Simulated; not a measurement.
# Li4H4Rh, a composed functional: a self-consistent calculation at fixed positions

Program: an electronic-structure code (development build), plane waves with its own PAW datasets. The cell is disordered. It was generated, and needn't be a real material.

## Input

Lengths are in Å, energies in eV and positions fractional. Keys for the starting density, mixing and convergence are left out.

```yaml
crystal:
  lattice:
    - [4.106976, 0.371427, -0.598964]
    - [0.224447, 4.658811, -0.261609]
    - [0.098355, -0.273257, 4.596847]
  atoms:
    - { symbol: Li, position: [0.870435, 0.339512, 0.676002] }
    - { symbol: Li, position: [0.942146, 0.807592, 0.495996] }
    - { symbol: Li, position: [0.483653, 0.798166, 0.783835] }
    - { symbol: Li, position: [0.569971, 0.495972, 0.195276] }
    - { symbol: H, position: [0.810493, 0.944042, 0.114324] }
    - { symbol: H, position: [0.878192, 0.186287, 0.072948] }
    - { symbol: H, position: [0.83777, 0.008743, 0.856192] }
    - { symbol: H, position: [0.014177, 0.363, 0.252933] }
    - { symbol: Rh, position: [0.367296, 0.043045, 0.298123] }
kpoints:
  mp_grid: { grid: [5, 4, 4], shift: [0.0, 0.0, 0.0] }
magnetization:
  spin_polarized: false
scf:
  occupations: { method: fermi_dirac }
  lower_state_search: "off"
hamiltonian:
  pseudopotentials: { kind: paw }
  xc:
    exchange: { pbe: { weight: 1.0, kappa: 0.955, mu: 0.2286 } }
    correlation: lyp
basis:
  ecutwfc: 420
```

## Result

- Free energy: -7290.0604 eV per cell, -810.0067 eV per atom (its zero depends on the PAW datasets)
- Energy extrapolated to zero smearing: -7290.0161 eV per cell
- Valence electrons: 33
- k-points at the start of the run: 42
- Spin: not polarised

Electrons near each atom are the smooth valence density's integral over a sphere (radii in Å: Li 1.40, H 0.66, Rh 1.40). The spheres may overlap, only waves up to 11 Å⁻¹ are summed, and the values aren't ionic charges.

| Atom | Electrons |
|---|---|
| Li 1 | 2.76 |
| Li 2 | 3.06 |
| Li 3 | 2.94 |
| Li 4 | 2.99 |
| H 5 | 0.62 |
| H 6 | 0.61 |
| H 7 | 0.67 |
| H 8 | 0.65 |
| Rh 9 | 16.19 |

Long-wave Fourier components of the smooth valence density, as its integral over the cell times exp(-iG·r), in electrons:

| h k l | d, Å | Re | Im |
|---|---|---|---|
| 0 1 0 | 4.601 | 12.9 | -2.43 |
| 0 0 1 | 4.547 | -4.48 | -12.3 |
| 1 0 0 | 4.097 | -7.55 | -4.76 |
| 0 1 -1 | 3.404 | 0.91 | 8.60 |
| 1 1 0 | 3.282 | -7.38 | -8.24 |
| 1 0 -1 | 3.231 | 8.04 | -4.78 |
| 0 1 1 | 3.087 | -6.44 | -8.30 |
| 1 1 -1 | 2.890 | 6.83 | -6.84 |
| 1 0 1 | 2.885 | -7.77 | 9.24 |
| 1 -1 0 | 2.877 | -4.20 | -7.18 |
| 1 1 1 | 2.479 | 0.49 | 6.66 |
| 1 -1 -1 | 2.452 | 10.9 | 3.79 |
| 1 -1 1 | 2.411 | -7.98 | 5.09 |
| 0 2 0 | 2.300 | 5.77 | -0.11 |

This state isn't known to be the ground state.
